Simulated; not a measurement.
# Zr10Ga4, PBE: a self-consistent calculation at fixed positions

Program: an electronic-structure code (development build), plane waves with its own PAW datasets. The cell is a known structure type with other elements put in, then strained and with its atoms displaced. It was generated, and needn't be a real material.

## Input

Lengths are in Å, energies in eV and positions fractional. Keys for the starting density, mixing and convergence are left out.

```yaml
crystal:
  lattice:
    - [-0.003495, -0.016412, 6.136082]
    - [6.998697, -3.597256, 3.073628]
    - [6.98835, 3.570216, -3.081585]
  atoms:
    - { symbol: Zr, position: [0.266383, 0.276106, 0.259643] }
    - { symbol: Zr, position: [0.257165, 0.739363, 0.734645] }
    - { symbol: Zr, position: [0.789579, 0.711927, 0.732573] }
    - { symbol: Zr, position: [0.726494, 0.27054, 0.241702] }
    - { symbol: Zr, position: [0.254838, 0.476223, 0.536589] }
    - { symbol: Zr, position: [0.761728, 0.510116, 0.482304] }
    - { symbol: Ga, position: [0.74272, 0.376694, 0.853641] }
    - { symbol: Ga, position: [0.220672, 0.636756, 0.128929] }
    - { symbol: Ga, position: [0.745142, 0.869699, 0.378889] }
    - { symbol: Ga, position: [0.245707, 0.139761, 0.634218] }
    - { symbol: Zr, position: [0.149565, 0.916683, 0.226689] }
    - { symbol: Zr, position: [0.829477, 0.082181, 0.765132] }
    - { symbol: Zr, position: [0.33314, 0.215513, 0.92678] }
    - { symbol: Zr, position: [0.656764, 0.783741, 0.070378] }
kpoints:
  mp_grid: { grid: [4, 3, 3], shift: [0.0, 0.0, 0.0] }
magnetization:
  spin_polarized: false
scf:
  occupations: { method: cold, width: 0.1023 }
  lower_state_search: "off"
hamiltonian:
  pseudopotentials: { kind: paw }
  xc: pbe
basis:
  ecutwfc: 420
```

## Result

- Free energy: -56972.2715 eV per cell, -4069.4480 eV per atom (its zero depends on the PAW datasets)
- Energy extrapolated to zero smearing: -56972.2727 eV per cell
- Valence electrons: 172
- k-points at the start of the run: 19
- Spin: not polarised

Electrons near each atom are the smooth valence density's integral over a sphere (radii in Å: Zr 1.40, Ga 1.40). The spheres may overlap, only waves up to 11 Å⁻¹ are summed, and the values aren't ionic charges.

| Atom | Electrons |
|---|---|
| Zr 1 | 10.00 |
| Zr 2 | 9.98 |
| Zr 3 | 10.03 |
| Zr 4 | 9.98 |
| Zr 5 | 10.26 |
| Zr 6 | 10.21 |
| Ga 7 | 12.26 |
| Ga 8 | 12.26 |
| Ga 9 | 12.33 |
| Ga 10 | 12.29 |
| Zr 11 | 9.95 |
| Zr 12 | 9.98 |
| Zr 13 | 10.09 |
| Zr 14 | 9.98 |

Long-wave Fourier components of the smooth valence density, as its integral over the cell times exp(-iG·r), in electrons:

| h k l | d, Å | Re | Im |
|---|---|---|---|
| 0 1 1 | 6.994 | 10.1 | -2.07 |
| 0 1 0 | 6.377 | -4.82 | -0.67 |
| 0 0 1 | 6.357 | -2.54 | 2.87 |
| 1 0 -1 | 5.622 | -1.03 | -3.11 |
| 1 1 0 | 5.617 | -5.03 | 4.79 |
| 1 1 -1 | 4.669 | 0.17 | 0.55 |
| 1 0 0 | 4.644 | 1.61 | 0.14 |
| 0 2 1 | 3.913 | -0.64 | -0.51 |
| 0 1 2 | 3.899 | -3.18 | 4.51 |
| 1 2 0 | 3.886 | -17.0 | 0.85 |
| 1 0 -2 | 3.880 | 24.7 | 3.08 |
| 1 -1 -1 | 3.875 | -20.9 | -2.24 |
| 1 1 1 | 3.863 | 22.7 | 0.24 |
| 1 -1 -2 | 3.714 | 1.75 | 3.73 |

This state isn't known to be the ground state.
